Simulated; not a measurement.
# Al3Y3Ge2Ni, a composed functional: a self-consistent calculation at fixed positions

Program: an electronic-structure code (development build), plane waves with its own PAW datasets. The cell is strained, with displaced atoms. It was generated, and needn't be a real material.

## Input

Lengths are in Å, energies in eV and positions fractional. Keys for the starting density, mixing and convergence are left out.

```yaml
crystal:
  lattice:
    - [3.340108, 5.822082, 0.008562]
    - [-3.363135, 5.835377, 0.033249]
    - [-0.014769, 0.014441, 4.020036]
  atoms:
    - { symbol: Al, position: [0.191699, 0.808289, 0.50595] }
    - { symbol: Al, position: [0.780483, 0.007595, 0.498459] }
    - { symbol: Al, position: [0.00709, 0.202381, 0.456033] }
    - { symbol: "Y", position: [0.581482, 0.402527, 0.949925] }
    - { symbol: "Y", position: [0.418105, 0.984165, 0.941865] }
    - { symbol: "Y", position: [0.019457, 0.604911, 0.987399] }
    - { symbol: Ge, position: [0.352683, 0.317775, 0.502945] }
    - { symbol: Ge, position: [0.671605, 0.683049, 0.497553] }
    - { symbol: Ni, position: [0.967832, 0.066068, 0.988235] }
kpoints:
  mp_grid: { grid: [3, 3, 5], shift: [0.0, 0.0, 0.5] }
magnetization:
  spin_polarized: false
scf:
  occupations: { method: fermi_dirac }
  lower_state_search: "off"
hamiltonian:
  pseudopotentials: { kind: paw }
  xc: { exchange: r2scan, correlation: pbesol }
basis:
  ecutwfc: 500
```

## Result

- Free energy: -27697.8400 eV per cell, -3077.5378 eV per atom (its zero depends on the PAW datasets)
- Energy extrapolated to zero smearing: -27697.7850 eV per cell
- Valence electrons: 88
- k-points at the start of the run: 23
- Spin: not polarised

Electrons near each atom are the smooth valence density's integral over a sphere (radii in Å: Al 1.40, Y 1.40, Ge 1.40, Ni 1.38). The spheres may overlap, only waves up to 11 Å⁻¹ are summed, and the values aren't ionic charges.

| Atom | Electrons |
|---|---|
| Al 1 | 2.46 |
| Al 2 | 2.59 |
| Al 3 | 2.62 |
| Y 4 | 9.16 |
| Y 5 | 9.13 |
| Y 6 | 8.97 |
| Ge 7 | 13.43 |
| Ge 8 | 13.33 |
| Ni 9 | 18.25 |

Long-wave Fourier components of the smooth valence density, as its integral over the cell times exp(-iG·r), in electrons:

| h k l | d, Å | Re | Im |
|---|---|---|---|
| 1 1 0 | 5.829 | 0.96 | -0.45 |
| 0 1 0 | 5.821 | 2.95 | -5.64 |
| 1 0 0 | 5.801 | -0.57 | 3.30 |
| 0 0 1 | 4.020 | 9.34 | 6.18 |
| 1 2 0 | 3.367 | 23.8 | -22.9 |
| 2 1 0 | 3.356 | 28.2 | 7.93 |
| 1 -1 0 | 3.352 | 24.2 | -3.05 |
| 0 1 1 | 3.323 | 17.6 | -3.80 |
| 1 1 1 | 3.320 | 21.4 | -1.71 |
| 1 0 -1 | 3.308 | 19.7 | 3.59 |
| 1 0 1 | 3.300 | 20.3 | -0.83 |
| 1 1 -1 | 3.298 | 20.6 | -3.26 |
| 0 1 -1 | 3.292 | 15.4 | -6.03 |
| 2 2 0 | 2.914 | 10.9 | -3.62 |

This state isn't known to be the ground state.
